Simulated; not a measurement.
# Ti2Pr2Ge2Fe6Pd2, PBE: a self-consistent calculation at fixed positions

Program: an electronic-structure code (development build), plane waves with its own PAW datasets. The cell is a stack of two films. It was generated, and needn't be a real material.

## Input

Lengths are in Å, energies in eV and positions fractional. Keys for the starting density, mixing and convergence are left out.

```yaml
crystal:
  lattice:
    - [3.993439, 0.003578, 0.00979]
    - [0.003578, 3.962439, -0.007957]
    - [0.039855, -0.032393, 16.322836]
  atoms:
    - { symbol: Ti, position: [0.063177, 0.085808, 0.256585] }
    - { symbol: Ti, position: [0.573824, 0.583861, 0.261215] }
    - { symbol: Pr, position: [0.567762, 0.119902, 0.080711] }
    - { symbol: Pr, position: [0.081869, 0.608698, 0.448664] }
    - { symbol: Ge, position: [0.601512, 0.10535, 0.380883] }
    - { symbol: Ge, position: [0.12836, 0.627025, 0.15211] }
    - { symbol: Fe, position: [0.652159, 0.112126, 0.694411] }
    - { symbol: Fe, position: [0.669486, 0.102572, 0.920843] }
    - { symbol: Fe, position: [0.669717, 0.59995, 0.592408] }
    - { symbol: Fe, position: [0.648323, 0.600998, 0.81141] }
    - { symbol: Fe, position: [0.162478, 0.583145, 0.695946] }
    - { symbol: Fe, position: [0.164131, 0.594367, 0.914927] }
    - { symbol: Pd, position: [0.196172, 0.103604, 0.592642] }
    - { symbol: Pd, position: [0.150071, 0.104253, 0.80902] }
kpoints:
  mp_grid: { grid: [5, 5, 2], shift: [0.0, 0.0, 0.0] }
magnetization:
  spin_polarized: false
scf:
  occupations: { method: fermi_dirac }
  lower_state_search: "off"
hamiltonian:
  pseudopotentials: { kind: paw }
  xc: pbe
basis:
  ecutwfc: 420
```

## Result

- Free energy: -68282.5282 eV per cell, -4877.3234 eV per atom (its zero depends on the PAW datasets)
- Energy extrapolated to zero smearing: -68281.7612 eV per cell
- Valence electrons: 210
- k-points at the start of the run: 26
- Spin: not polarised

Electrons near each atom are the smooth valence density's integral over a sphere (radii in Å: Ti 1.40, Pr 1.40, Ge 1.40, Fe 1.40, Pd 1.40). The spheres may overlap, only waves up to 11 Å⁻¹ are summed, and the values aren't ionic charges.

| Atom | Electrons |
|---|---|
| Ti 1 | 10.93 |
| Ti 2 | 10.91 |
| Pr 3 | 10.47 |
| Pr 4 | 10.44 |
| Ge 5 | 13.05 |
| Ge 6 | 13.23 |
| Fe 7 | 15.54 |
| Fe 8 | 15.42 |
| Fe 9 | 15.46 |
| Fe 10 | 15.47 |
| Fe 11 | 15.53 |
| Fe 12 | 15.28 |
| Pd 13 | 17.32 |
| Pd 14 | 17.33 |

Long-wave Fourier components of the smooth valence density, as its integral over the cell times exp(-iG·r), in electrons:

| h k l | d, Å | Re | Im |
|---|---|---|---|
| 0 0 1 | 16.323 | -3.23 | 40.6 |
| 0 0 2 | 8.161 | -28.8 | -0.31 |
| 0 0 3 | 5.441 | -2.59 | 20.0 |
| 0 0 4 | 4.081 | -28.3 | 7.38 |
| 1 0 0 | 3.993 | -3.01 | -4.17 |
| 0 1 0 | 3.962 | -0.14 | -3.35 |
| 1 0 1 | 3.883 | 1.96 | -1.64 |
| 1 0 -1 | 3.875 | -0.35 | -1.66 |
| 0 1 -1 | 3.854 | -4.01 | 2.45 |
| 0 1 1 | 3.847 | 3.27 | -0.58 |
| 1 0 2 | 3.594 | -13.2 | -1.42 |
| 1 0 -2 | 3.580 | 7.73 | 7.00 |
| 0 1 -2 | 3.570 | -2.61 | -8.05 |
| 0 1 2 | 3.559 | 8.11 | 6.10 |

This state isn't known to be the ground state.
